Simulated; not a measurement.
# CaMg2As2, r2SCAN: a self-consistent calculation at fixed positions

Program: an electronic-structure code (development build), plane waves with its own PAW datasets. The cell is a known structure type with other elements put in, at an estimated volume, with no exact symmetry. It was generated, and needn't be a real material.

## Input

Lengths are in Å, energies in eV and positions fractional. Keys for the starting density, mixing and convergence are left out.

```yaml
crystal:
  lattice:
    - [4.37794761, 0.17907916, -0.01204742]
    - [-2.0338861, 3.63691278, -0.03110226]
    - [-0.01959688, -0.0697319, 7.13013483]
  atoms:
    - { symbol: Ca, position: [0.9618, 0.972435, 0.011055] }
    - { symbol: Mg, position: [0.360859, 0.672142, 0.618111] }
    - { symbol: Mg, position: [0.714447, 0.350536, 0.370793] }
    - { symbol: As, position: [0.328993, 0.686403, 0.233743] }
    - { symbol: As, position: [0.689825, 0.383644, 0.752627] }
kpoints:
  mp_grid: { grid: [5, 5, 3], shift: [0.5, 0.0, 0.5] }
magnetization:
  spin_polarized: false
scf:
  occupations: { method: fermi_dirac }
  lower_state_search: "off"
hamiltonian:
  pseudopotentials: { kind: paw }
  xc: r2scan
basis:
  ecutwfc: 500
```

## Result

- Free energy: -15408.8556 eV per cell, -3081.7711 eV per atom (its zero depends on the PAW datasets)
- Energy extrapolated to zero smearing: -15408.8556 eV per cell
- Valence electrons: 60
- k-points at the start of the run: 38
- Spin: not polarised

Electrons near each atom are the smooth valence density's integral over a sphere (radii in Å: Ca 1.40, Mg 1.40, As 1.40). The spheres may overlap, only waves up to 11 Å⁻¹ are summed, and the values aren't ionic charges.

| Atom | Electrons |
|---|---|
| Ca 1 | 8.43 |
| Mg 2 | 9.00 |
| Mg 3 | 8.97 |
| As 4 | 14.28 |
| As 5 | 14.26 |

Long-wave Fourier components of the smooth valence density, as the integral over the cell of the density times exp(-iG·r), in electrons:

| h k l | d, Å | Re | Im |
|---|---|---|---|
| 0 0 1 | 7.129 | -2.71 | -0.95 |
| 1 0 0 | 3.908 | -10.2 | 3.83 |
| 0 1 0 | 3.716 | -14.8 | 4.67 |
| 1 -1 0 | 3.637 | -12.5 | -0.08 |
| 0 0 2 | 3.564 | -15.8 | -2.81 |
| 1 0 -1 | 3.447 | 20.9 | 1.16 |
| 1 0 1 | 3.407 | -0.63 | -1.43 |
| 0 1 -1 | 3.322 | 2.44 | 4.73 |
| 0 1 1 | 3.270 | 19.3 | -2.22 |
| 1 -1 1 | 3.247 | 20.3 | 4.09 |
| 1 -1 -1 | 3.232 | 0.77 | -4.26 |
| 1 0 -2 | 2.652 | 25.6 | -3.14 |
| 1 0 2 | 2.615 | -1.18 | 2.67 |
| 0 1 -2 | 2.598 | 1.78 | 0.48 |

This state isn't known to be the ground state.
